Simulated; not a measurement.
# KCl3, a composed functional: a self-consistent calculation at fixed positions

Program: an electronic-structure code (development build), plane waves with its own PAW datasets. The system is an isolated atom, molecule or cluster in a periodic box.

## Input

Lengths are in Å, energies in eV and positions fractional. Keys for the starting density, mixing and convergence are left out.

```yaml
crystal:
  lattice:
    - [15.277311, 0.0, 0.0]
    - [0.0, 15.277311, 0.0]
    - [0.0, 0.0, 15.277311]
  atoms:
    - { symbol: K, position: [0.5, 0.5, 0.5] }
    - { symbol: Cl, position: [0.689307935, 0.5, 0.577770882] }
    - { symbol: Cl, position: [0.405346033, 0.663945481, 0.577770882] }
    - { symbol: Cl, position: [0.405346033, 0.336054519, 0.577770882] }
kpoints:
  mp_grid: { grid: [1, 1, 1], shift: [0.0, 0.0, 0.0] }
magnetization:
  spin_polarized: false
scf:
  occupations: { method: gaussian, width: 0.0704 }
  lower_state_search: "off"
hamiltonian:
  pseudopotentials: { kind: paw }
  xc:
    exchange: { pbe: { weight: 1.0, kappa: 1.3, mu: 0.2707 } }
    correlation: pbesol
basis:
  ecutwfc: 420
```

## Result

- Free energy: -4850.5087 eV per cell, -1212.6272 eV per atom (its zero depends on the PAW datasets)
- Energy extrapolated to zero smearing: -4850.4363 eV per cell
- Valence electrons: 30
- k-points at the start of the run: 1
- Spin: not polarised

Electrons near each atom are the smooth valence density's integral over a sphere (radii in Å: K 1.40, Cl 1.28). The spheres may overlap, only waves up to 11 Å⁻¹ are summed, and the values aren't ionic charges.

| Atom | Electrons |
|---|---|
| K 1 | 7.79 |
| Cl 2 | 5.96 |
| Cl 3 | 5.96 |
| Cl 4 | 5.96 |

Long-wave Fourier components of the smooth valence density, as its integral over the cell times exp(-iG·r), in electrons:

| h k l | d, Å | Re | Im |
|---|---|---|---|
| 0 0 1 | 15.277 | -26.7 | 9.90 |
| 0 1 0 | 15.277 | -22.4 | 0.00 |
| 1 0 0 | 15.277 | -22.4 | -1.35 |
| 0 1 1 | 10.803 | 20.2 | -6.52 |
| 0 1 -1 | 10.803 | 20.2 | 6.52 |
| 1 0 1 | 10.803 | 20.8 | -5.36 |
| 1 0 -1 | 10.803 | 19.6 | 7.67 |
| 1 1 0 | 10.803 | 16.3 | -2.39 |
| 1 -1 0 | 10.803 | 16.3 | -2.39 |
| 1 1 1 | 8.820 | -13.9 | 5.88 |
| 1 1 -1 | 8.820 | -16.1 | -1.79 |
| 1 -1 1 | 8.820 | -13.9 | 5.88 |
| 1 -1 -1 | 8.820 | -16.1 | -1.79 |
| 0 0 2 | 7.639 | 18.5 | -16.0 |

This state isn't known to be the ground state.
